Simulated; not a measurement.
# Cd4Te4, r2SCAN: a self-consistent calculation at fixed positions

Program: an electronic-structure code (development build), plane waves with its own PAW datasets. The cell is a crystal's, with a point defect. It was generated, and needn't be a real material.

## Input

Lengths are in Å, energies in eV and positions fractional. Keys for the starting density, mixing and convergence are left out.

```yaml
crystal:
  lattice:
    - [-6.415593, 0.081766, 0.069656]
    - [-0.069656, 0.031195, 6.265919]
    - [3.091203, 6.338741, 3.129326]
  atoms:
    - { symbol: Cd, position: [0.030582, 0.026435, 0.009412] }
    - { symbol: Te, position: [0.484575, 0.509454, 0.977258] }
    - { symbol: Cd, position: [0.763573, 0.744557, 0.481488] }
    - { symbol: Cd, position: [0.234713, 0.277342, 0.506298] }
    - { symbol: Te, position: [0.839931, 0.101872, 0.233615] }
    - { symbol: Te, position: [0.38093, 0.630597, 0.263783] }
    - { symbol: Cd, position: [0.620065, 0.881027, 0.73867] }
    - { symbol: Te, position: [0.148869, 0.363844, 0.759207] }
kpoints:
  mp_grid: { grid: [3, 3, 3], shift: [0.5, 0.0, 0.0] }
magnetization:
  spin_polarized: false
scf:
  occupations: { method: methfessel_paxton, width: 0.1575 }
  lower_state_search: "off"
hamiltonian:
  pseudopotentials: { kind: paw }
  xc: r2scan
basis:
  ecutwfc: 500
```

## Result

- Free energy: -61049.3663 eV per cell, -7631.1708 eV per atom (its zero depends on the PAW datasets)
- Energy extrapolated to zero smearing: -61049.3672 eV per cell
- Valence electrons: 144
- k-points at the start of the run: 14
- Spin: not polarised

Electrons near each atom are the smooth valence density's integral over a sphere (radii in Å: Cd 1.40, Te 1.40). The spheres may overlap, only waves up to 11 Å⁻¹ are summed, and the values aren't ionic charges.

| Atom | Electrons |
|---|---|
| Cd 1 | 18.87 |
| Te 2 | 14.21 |
| Cd 3 | 18.91 |
| Cd 4 | 18.86 |
| Te 5 | 14.28 |
| Te 6 | 14.22 |
| Cd 7 | 18.75 |
| Te 8 | 14.38 |

Long-wave Fourier components of the smooth valence density, as its integral over the cell times exp(-iG·r), in electrons:

| h k l | d, Å | Re | Im |
|---|---|---|---|
| 0 0 1 | 6.362 | -4.50 | 3.77 |
| 1 0 0 | 5.786 | -0.48 | -1.20 |
| 1 0 -1 | 5.669 | 0.24 | 1.16 |
| 0 1 1 | 5.642 | 10.5 | -5.80 |
| 0 1 0 | 5.599 | 6.20 | 1.84 |
| 1 1 0 | 4.531 | -10.0 | 1.41 |
| 1 -1 -1 | 4.433 | 0.99 | -3.10 |
| 1 1 1 | 3.735 | 57.8 | -51.9 |
| 1 -1 0 | 3.656 | 55.8 | 51.0 |
| 1 1 -1 | 3.648 | 53.5 | 38.8 |
| 1 -1 -2 | 3.619 | 51.9 | -47.3 |
| 1 0 1 | 3.580 | 6.31 | -8.23 |
| 0 1 2 | 3.528 | -9.10 | -15.4 |
| 1 0 -2 | 3.497 | 12.5 | -2.59 |

This state isn't known to be the ground state.
